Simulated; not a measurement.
# I4Hg4, r2SCAN: a self-consistent calculation at fixed positions

Program: an electronic-structure code (development build), plane waves with its own PAW datasets. The cell is a known structure type with other elements put in, then strained and with its atoms displaced. It was generated, and needn't be a real material.

## Input

Lengths are in Å, energies in eV and positions fractional. Keys for the starting density, mixing and convergence are left out.

```yaml
crystal:
  lattice:
    - [3.998392, 6.167837, 0.009754]
    - [3.767949, -6.014279, -0.021874]
    - [0.008782, -0.015272, -5.861373]
  atoms:
    - { symbol: I, position: [0.332209, 0.62827, 0.760234] }
    - { symbol: I, position: [0.636448, 0.374365, 0.238177] }
    - { symbol: Hg, position: [0.31334, 0.134863, 0.744968] }
    - { symbol: Hg, position: [0.733181, 0.892907, 0.244835] }
    - { symbol: Hg, position: [0.124096, 0.302921, 0.227756] }
    - { symbol: Hg, position: [0.868677, 0.70558, 0.791459] }
    - { symbol: I, position: [0.78996, 0.172142, 0.744923] }
    - { symbol: I, position: [0.175772, 0.785696, 0.248837] }
kpoints:
  mp_grid: { grid: [3, 3, 3], shift: [0.5, 0.0, 0.5] }
magnetization:
  spin_polarized: false
scf:
  occupations: { method: fermi_dirac, width: 0.0913 }
  lower_state_search: "off"
hamiltonian:
  pseudopotentials: { kind: paw }
  xc: r2scan
basis:
  ecutwfc: 500
```

## Result

- Free energy: -85422.0411 eV per cell, -10677.7551 eV per atom (its zero depends on the PAW datasets)
- Energy extrapolated to zero smearing: -85421.9282 eV per cell
- Valence electrons: 148
- k-points at the start of the run: 14
- Spin: not polarised

Electrons near each atom are the smooth valence density's integral over a sphere (radii in Å: I 1.40, Hg 1.40). The spheres may overlap, only waves up to 11 Å⁻¹ are summed, and the values aren't ionic charges.

| Atom | Electrons |
|---|---|
| I 1 | 14.99 |
| I 2 | 14.99 |
| Hg 3 | 18.39 |
| Hg 4 | 18.39 |
| Hg 5 | 18.40 |
| Hg 6 | 18.40 |
| I 7 | 14.97 |
| I 8 | 14.97 |

Long-wave Fourier components of the smooth valence density, as the integral over the cell of the density times exp(-iG·r), in electrons:

| h k l | d, Å | Re | Im |
|---|---|---|---|
| 1 0 0 | 6.663 | 9.28 | 1.30 |
| 0 1 0 | 6.433 | 4.46 | -0.43 |
| 1 -1 0 | 6.088 | 6.33 | -0.21 |
| 0 0 1 | 5.861 | 8.57 | -0.38 |
| 1 0 -1 | 4.401 | -1.62 | 7.69 |
| 1 0 1 | 4.401 | 8.30 | -3.83 |
| 0 1 1 | 4.345 | -5.43 | 5.24 |
| 0 1 -1 | 4.321 | -0.93 | 0.53 |
| 1 -1 -1 | 4.234 | -8.99 | 1.62 |
| 1 -1 1 | 4.211 | 15.0 | -3.79 |
| 1 1 0 | 3.881 | -3.59 | 13.9 |
| 2 -1 0 | 3.655 | 0.70 | 10.3 |
| 1 -2 0 | 3.541 | -1.67 | 4.01 |
| 2 0 0 | 3.332 | -46.9 | 1.86 |

This state isn't known to be the ground state.
